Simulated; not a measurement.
# Cs2F6Pt, a composed functional: a self-consistent calculation at fixed positions

Program: an electronic-structure code (development build), plane waves with its own PAW datasets. The cell is a known structure type with other elements put in, at an estimated volume. It was generated, and needn't be a real material.

## Input

Lengths are in Å, energies in eV and positions fractional. Keys for the starting density, mixing and convergence are left out.

```yaml
crystal:
  lattice:
    - [0.0, 4.341323, 4.341323]
    - [4.341323, 0.0, 4.341323]
    - [4.341323, 4.341323, 0.0]
  atoms:
    - { symbol: Cs, position: [0.25, 0.25, 0.25] }
    - { symbol: Cs, position: [0.75, 0.75, 0.75] }
    - { symbol: F, position: [0.2392, 0.2392, 0.7608] }
    - { symbol: F, position: [0.7608, 0.7608, 0.2392] }
    - { symbol: F, position: [0.7608, 0.2392, 0.2392] }
    - { symbol: F, position: [0.2392, 0.7608, 0.7608] }
    - { symbol: F, position: [0.2392, 0.7608, 0.2392] }
    - { symbol: F, position: [0.7608, 0.2392, 0.7608] }
    - { symbol: Pt, position: [0.0, 0.0, 0.0] }
kpoints:
  mp_grid: { grid: [2, 2, 2], shift: [0, 0, 0] }
magnetization:
  spin_polarized: false
scf:
  occupations: { method: fermi_dirac, width: 0.0658 }
hamiltonian:
  pseudopotentials: { kind: paw }
  xc: { exchange: pbe, correlation: pbe, exx: { coeff: 0.131 } }
basis:
  ecutwfc: 420
```

## Result

The hybrid ran on the mesh above. Its free energy and density were then corrected to a 4×4×4 mesh, by adding the change that a PBE run showed between the two meshes.

- Free energy: -28719.9272 eV per cell, -3191.1030 eV per atom (its zero depends on the PAW datasets)
- Valence electrons: 78
- k-points at the start of the run: 3
- Spin: not polarised

Electrons near each atom are the smooth valence density's integral over a sphere (radii in Å: Cs 1.40, F 0.96, Pt 1.40). The spheres may overlap, only waves up to 11 Å⁻¹ are summed, and the values aren't ionic charges.

| Atom | Electrons |
|---|---|
| Cs 1 | 6.72 |
| Cs 2 | 6.72 |
| F 3 | 6.65 |
| F 4 | 6.65 |
| F 5 | 6.65 |
| F 6 | 6.65 |
| F 7 | 6.65 |
| F 8 | 6.65 |
| Pt 9 | 16.79 |

Long-wave Fourier components of the smooth valence density, as the integral over the cell of the density times exp(-iG·r), in electrons:

| h k l | d, Å | Re | Im |
|---|---|---|---|
| 0 0 1 | 5.013 | 17.0 | 0.00 |
| 0 1 0 | 5.013 | 17.0 | 0.00 |
| 1 0 0 | 5.013 | 17.0 | 0.00 |
| 1 1 1 | 5.013 | 17.0 | 0.00 |
| 0 1 1 | 4.341 | 15.9 | 0.00 |
| 1 0 1 | 4.341 | 15.9 | 0.00 |
| 1 1 0 | 4.341 | 15.9 | 0.00 |
| 0 1 -1 | 3.070 | 6.17 | 0.00 |
| 1 0 -1 | 3.070 | 6.17 | 0.00 |
| 1 1 2 | 3.070 | 6.17 | 0.00 |
| 1 -1 0 | 3.070 | 6.17 | 0.00 |
| 1 2 1 | 3.070 | 6.17 | 0.00 |
| 2 1 1 | 3.070 | 6.17 | 0.00 |
| 0 1 2 | 2.618 | 8.58 | 0.00 |

This state isn't known to be the ground state.
